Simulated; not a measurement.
# F8Ba2Cu2, a composed functional: a self-consistent calculation at fixed positions

Program: an electronic-structure code (development build), plane waves with its own PAW datasets. The cell matches entry 1534092 of the Crystallography Open Database, at 1.017 times its volume per atom.

## Input

Lengths are in Å, energies in eV and positions fractional. Keys for the starting density, mixing and convergence are left out.

```yaml
crystal:
  lattice:
    - [4.500884, 0.0, 0.0]
    - [2.250442, -7.024838, 0.0]
    - [0.0, 0.0, -5.581861]
  atoms:
    - { symbol: F, position: [0.9321, 0.1358, 0.965] }
    - { symbol: F, position: [0.0679, 0.8642, 0.465] }
    - { symbol: F, position: [0.4812, 0.0376, 0.6635] }
    - { symbol: F, position: [0.5188, 0.9624, 0.1635] }
    - { symbol: F, position: [0.302, 0.396, 0.7573] }
    - { symbol: F, position: [0.698, 0.604, 0.2573] }
    - { symbol: F, position: [0.3291, 0.3418, 0.245] }
    - { symbol: F, position: [0.6709, 0.6582, 0.745] }
    - { symbol: Ba, position: [0.137, 0.726, 0.0] }
    - { symbol: Ba, position: [0.863, 0.274, 0.5] }
    - { symbol: Cu, position: [0.4074, 0.1852, 0.9761] }
    - { symbol: Cu, position: [0.5926, 0.8148, 0.4761] }
kpoints:
  mp_grid: { grid: [4, 3, 3], shift: [0.5, 0.5, 0.0] }
magnetization:
  spin_polarized: false
scf:
  occupations: { method: gaussian, width: 0.0199 }
  lower_state_search: "off"
hamiltonian:
  pseudopotentials: { kind: paw }
  xc: { exchange: slater, correlation: lyp }
basis:
  ecutwfc: 420
```

## Result

- Free energy: -30763.2389 eV per cell, -2563.6032 eV per atom (its zero depends on the PAW datasets)
- Energy extrapolated to zero smearing: -30763.2361 eV per cell
- Valence electrons: 114
- k-points at the start of the run: 12
- Spin: not polarised

Electrons near each atom are the smooth valence density's integral over a sphere (radii in Å: F 0.96, Ba 1.40, Cu 1.40). The spheres may overlap, only waves up to 11 Å⁻¹ are summed, and the values aren't ionic charges.

| Atom | Electrons |
|---|---|
| F 1 | 6.61 |
| F 2 | 6.61 |
| F 3 | 6.66 |
| F 4 | 6.66 |
| F 5 | 6.65 |
| F 6 | 6.65 |
| F 7 | 6.67 |
| F 8 | 6.67 |
| Ba 9 | 7.29 |
| Ba 10 | 7.29 |
| Cu 11 | 19.08 |
| Cu 12 | 19.08 |

Long-wave Fourier components of the smooth valence density, as its integral over the cell times exp(-iG·r), in electrons:

| h k l | d, Å | Re | Im |
|---|---|---|---|
| 0 1 0 | 7.025 | 15.6 | 0.00 |
| 0 1 1 | 4.370 | 6.18 | -26.9 |
| 0 1 -1 | 4.370 | -6.18 | -26.9 |
| 1 0 0 | 4.286 | -30.7 | 0.00 |
| 1 1 0 | 4.286 | -30.7 | 0.00 |
| 0 2 0 | 3.512 | -22.3 | 0.00 |
| 1 0 1 | 3.400 | 3.37 | -18.2 |
| 1 0 -1 | 3.400 | -3.37 | -18.2 |
| 1 1 1 | 3.400 | -3.37 | 18.2 |
| 1 1 -1 | 3.400 | 3.37 | 18.2 |
| 1 2 0 | 3.245 | 12.0 | 0.00 |
| 1 -1 0 | 3.245 | 12.0 | 0.00 |
| 0 2 1 | 2.973 | 9.18 | -29.8 |
| 0 2 -1 | 2.973 | -9.18 | -29.8 |

This state isn't known to be the ground state.
